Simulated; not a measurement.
# Bi2Se2Pd, PBE with spin-orbit coupling: a self-consistent calculation at fixed positions

Program: an electronic-structure code (development build), plane waves with its own PAW datasets. The cell is a known structure type with other elements put in, then strained and with its atoms displaced. It was generated, and needn't be a real material.

## Input

Lengths are in Å, energies in eV and positions fractional. Keys for the starting density, mixing and convergence are left out.

```yaml
crystal:
  lattice:
    - [3.933024, 0.00547, -0.065827]
    - [-1.961775, 3.448102, 0.056136]
    - [-2.117773, 1.209805, 9.086805]
  atoms:
    - { symbol: Bi, position: [0.415936, 0.611667, 0.191782] }
    - { symbol: Bi, position: [0.588524, 0.39966, 0.797207] }
    - { symbol: Se, position: [0.210611, 0.791588, 0.634592] }
    - { symbol: Se, position: [0.807567, 0.218126, 0.367417] }
    - { symbol: Pd, position: [0.994426, 0.005119, 0.987238] }
kpoints:
  mp_grid: { grid: [5, 5, 2], shift: [0.5, 0.5, 0.0] }
magnetization:
  noncollinear: true
  spin_orbit: true
scf:
  occupations: { method: cold, width: 0.1074 }
hamiltonian:
  pseudopotentials: { kind: paw_fr }
  xc: pbe
basis:
  ecutwfc: 420
```

## Result

- Free energy: -42789.8730 eV per cell, -8557.9746 eV per atom (its zero depends on the PAW datasets)
- Energy extrapolated to zero smearing: -42789.8762 eV per cell
- Valence electrons: 80
- k-points at the start of the run: 26
- Spin: spinor wavefunctions, with every site's spin moment under 0.01 μB

Electrons near each atom are the smooth valence density's integral over a sphere (radii in Å: Bi 1.40, Se 1.40, Pd 1.40). The spheres may overlap, only waves up to 11 Å⁻¹ are summed, and the values aren't ionic charges.

| Atom | Electrons |
|---|---|
| Bi 1 | 12.84 |
| Bi 2 | 12.93 |
| Se 3 | 14.99 |
| Se 4 | 14.93 |
| Pd 5 | 17.29 |

Long-wave Fourier components of the smooth valence density, as its integral over the cell times exp(-iG·r), in electrons:

| h k l | d, Å | Re | Im |
|---|---|---|---|
| 0 0 1 | 9.042 | 5.64 | 1.80 |
| 0 0 2 | 4.521 | -5.40 | 1.23 |
| 0 1 0 | 3.417 | 4.14 | -0.07 |
| 1 -1 -1 | 3.400 | 3.65 | -0.07 |
| 1 0 0 | 3.384 | 4.55 | 0.25 |
| 0 1 1 | 3.355 | -1.98 | 1.34 |
| 1 0 -1 | 3.334 | -4.82 | 0.33 |
| 1 -1 0 | 3.280 | -1.25 | 1.48 |
| 1 -1 -2 | 3.092 | 11.4 | -0.65 |
| 0 1 -1 | 3.058 | 10.9 | -0.70 |
| 1 0 1 | 3.027 | 10.6 | 0.40 |
| 0 0 3 | 3.014 | 15.9 | 1.08 |
| 0 1 2 | 2.930 | 46.9 | 1.11 |
| 1 0 -2 | 2.923 | 46.1 | -3.57 |

This state isn't known to be the ground state.
